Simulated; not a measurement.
# Y2Mn2C6, a composed functional: a self-consistent calculation at fixed positions

Program: an electronic-structure code (development build), plane waves with its own PAW datasets. The cell is a known structure type with other elements put in, at an estimated volume. It was generated, and needn't be a real material.

## Input

Lengths are in Å, energies in eV and positions fractional. Keys for the starting density, mixing and convergence are left out.

```yaml
crystal:
  lattice:
    - [1.796518, 3.111671, 0.0]
    - [-3.593046, 0.0, 0.0]
    - [0.0, 0.0, 11.237578]
  atoms:
    - { symbol: "Y", position: [0.0, 0.0, 0.0] }
    - { symbol: "Y", position: [0.0, 0.0, 0.5] }
    - { symbol: Mn, position: [0.66667, 0.33334, 0.25] }
    - { symbol: Mn, position: [0.33333, 0.66667, 0.75] }
    - { symbol: C, position: [0.0, 0.0, 0.25] }
    - { symbol: C, position: [0.0, 0.0, 0.75] }
    - { symbol: C, position: [0.66667, 0.33334, 0.08707] }
    - { symbol: C, position: [0.33333, 0.66667, 0.58707] }
    - { symbol: C, position: [0.66667, 0.33334, 0.41293] }
    - { symbol: C, position: [0.33334, 0.66667, 0.91293] }
kpoints:
  mp_grid: { grid: [4, 4, 1], shift: [0, 0, 0] }
magnetization:
  spin_polarized: false
scf:
  occupations: { method: fermi_dirac }
hamiltonian:
  pseudopotentials: { kind: paw }
  xc: { preset: r2scan0, exx: 0.378 }
basis:
  ecutwfc: 500
```

## Result

The hybrid ran on the mesh above. Its free energy and density were then corrected to a 6×6×2 mesh, by adding the change that an r2SCAN run showed between the two meshes.

- Free energy: -17009.8545 eV per cell, -1700.9854 eV per atom (its zero depends on the PAW datasets)
- Valence electrons: 76
- k-points at the start of the run: 4
- Spin: not polarised

Electrons near each atom are the smooth valence density's integral over a sphere (radii in Å: Y 1.40, Mn 1.40, C 1.06). The spheres may overlap, only waves up to 11 Å⁻¹ are summed, and the values aren't ionic charges.

| Atom | Electrons |
|---|---|
| Y 1 | 9.29 |
| Y 2 | 9.29 |
| Mn 3 | 15.57 |
| Mn 4 | 15.57 |
| C 5 | 3.39 |
| C 6 | 3.39 |
| C 7 | 3.79 |
| C 8 | 3.79 |
| C 9 | 3.79 |
| C 10 | 3.79 |

Long-wave Fourier components of the smooth valence density, as its integral over the cell times exp(-iG·r), in electrons:

| h k l | d, Å | Re | Im |
|---|---|---|---|
| 0 0 2 | 5.619 | -9.82 | 0.00 |
| 1 0 0 | 3.112 | -0.07 | 0.00 |
| 0 1 0 | 3.112 | -0.07 | 0.00 |
| 1 -1 0 | 3.112 | -0.07 | 0.00 |
| 0 1 1 | 2.999 | -22.1 | 0.00 |
| 0 1 -1 | 2.999 | 22.1 | 0.00 |
| 1 0 1 | 2.999 | 22.1 | 0.00 |
| 1 0 -1 | 2.999 | -22.1 | 0.00 |
| 1 -1 1 | 2.999 | -22.1 | 0.00 |
| 1 -1 -1 | 2.999 | 22.1 | 0.00 |
| 0 0 4 | 2.809 | 28.7 | 0.00 |
| 1 0 2 | 2.722 | 13.1 | 0.00 |
| 1 0 -2 | 2.722 | 13.1 | 0.00 |
| 0 1 2 | 2.722 | 13.1 | 0.00 |

This state isn't known to be the ground state.
